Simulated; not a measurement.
# O6Tl6F2C2, r2SCAN: a self-consistent calculation at fixed positions

Program: an electronic-structure code (development build), plane waves with its own PAW datasets. The cell is strained, with displaced atoms. It was generated, and needn't be a real material.

## Input

Lengths are in Å, energies in eV and positions fractional. Keys for the starting density, mixing and convergence are left out.

```yaml
crystal:
  lattice:
    - [3.765363, 6.450675, 0.077179]
    - [-3.879574, 6.578909, 0.083528]
    - [-0.005131, 0.076065, 5.928071]
  atoms:
    - { symbol: O, position: [0.703847, 0.472161, 0.265042] }
    - { symbol: O, position: [0.317079, 0.505034, 0.758434] }
    - { symbol: O, position: [0.798256, 0.159808, 0.262641] }
    - { symbol: O, position: [0.185483, 0.831083, 0.723112] }
    - { symbol: O, position: [0.027294, 0.288031, 0.239869] }
    - { symbol: O, position: [0.98381, 0.699853, 0.749452] }
    - { symbol: Tl, position: [0.239282, 0.929054, 0.269824] }
    - { symbol: Tl, position: [0.745318, 0.101744, 0.749932] }
    - { symbol: Tl, position: [0.852059, 0.745665, 0.242582] }
    - { symbol: Tl, position: [0.174638, 0.244076, 0.743191] }
    - { symbol: F, position: [0.506466, 0.005349, 0.003099] }
    - { symbol: F, position: [0.502405, 0.010099, 0.48305] }
    - { symbol: C, position: [0.839007, 0.325171, 0.257628] }
    - { symbol: C, position: [0.178328, 0.659597, 0.749719] }
    - { symbol: Tl, position: [0.4232, 0.346408, 0.251889] }
    - { symbol: Tl, position: [0.594573, 0.655118, 0.73771] }
kpoints:
  mp_grid: { grid: [3, 3, 3], shift: [0.5, 0.5, 0.0] }
magnetization:
  spin_polarized: false
scf:
  occupations: { method: fermi_dirac, width: 0.0749 }
  lower_state_search: "off"
hamiltonian:
  pseudopotentials: { kind: paw }
  xc: r2scan
basis:
  ecutwfc: 500
```

## Result

- Free energy: -74283.8432 eV per cell, -4642.7402 eV per atom (its zero depends on the PAW datasets)
- Energy extrapolated to zero smearing: -74283.8432 eV per cell
- Valence electrons: 136
- k-points at the start of the run: 14
- Spin: not polarised

Electrons near each atom are the smooth valence density's integral over a sphere (radii in Å: O 0.95, Tl 1.40, F 0.96, C 1.06). The spheres may overlap, only waves up to 11 Å⁻¹ are summed, and the values aren't ionic charges.

| Atom | Electrons |
|---|---|
| O 1 | 6.31 |
| O 2 | 6.22 |
| O 3 | 5.78 |
| O 4 | 5.87 |
| O 5 | 5.94 |
| O 6 | 5.88 |
| Tl 7 | 11.16 |
| Tl 8 | 11.13 |
| Tl 9 | 11.11 |
| Tl 10 | 11.12 |
| F 11 | 6.66 |
| F 12 | 6.67 |
| C 13 | 6.49 |
| C 14 | 6.36 |
| Tl 15 | 11.16 |
| Tl 16 | 11.12 |

Long-wave Fourier components of the smooth valence density, as its integral over the cell times exp(-iG·r), in electrons:

| h k l | d, Å | Re | Im |
|---|---|---|---|
| 0 1 0 | 6.667 | 8.11 | -3.31 |
| 1 0 0 | 6.520 | -5.70 | 0.32 |
| 1 1 0 | 6.511 | -3.80 | 2.29 |
| 0 0 1 | 5.927 | -3.65 | -0.84 |
| 0 1 1 | 4.460 | -13.4 | -2.54 |
| 1 1 1 | 4.439 | -11.4 | 2.49 |
| 1 0 1 | 4.411 | 11.2 | -0.01 |
| 0 1 -1 | 4.399 | 11.3 | 1.41 |
| 1 0 -1 | 4.361 | -10.3 | 2.34 |
| 1 1 -1 | 4.329 | 6.87 | 2.48 |
| 1 -1 0 | 3.822 | -1.15 | -3.84 |
| 1 2 0 | 3.817 | -4.11 | -1.65 |
| 2 1 0 | 3.734 | -1.22 | -0.43 |
| 0 2 0 | 3.333 | -7.77 | -3.15 |

This state isn't known to be the ground state.
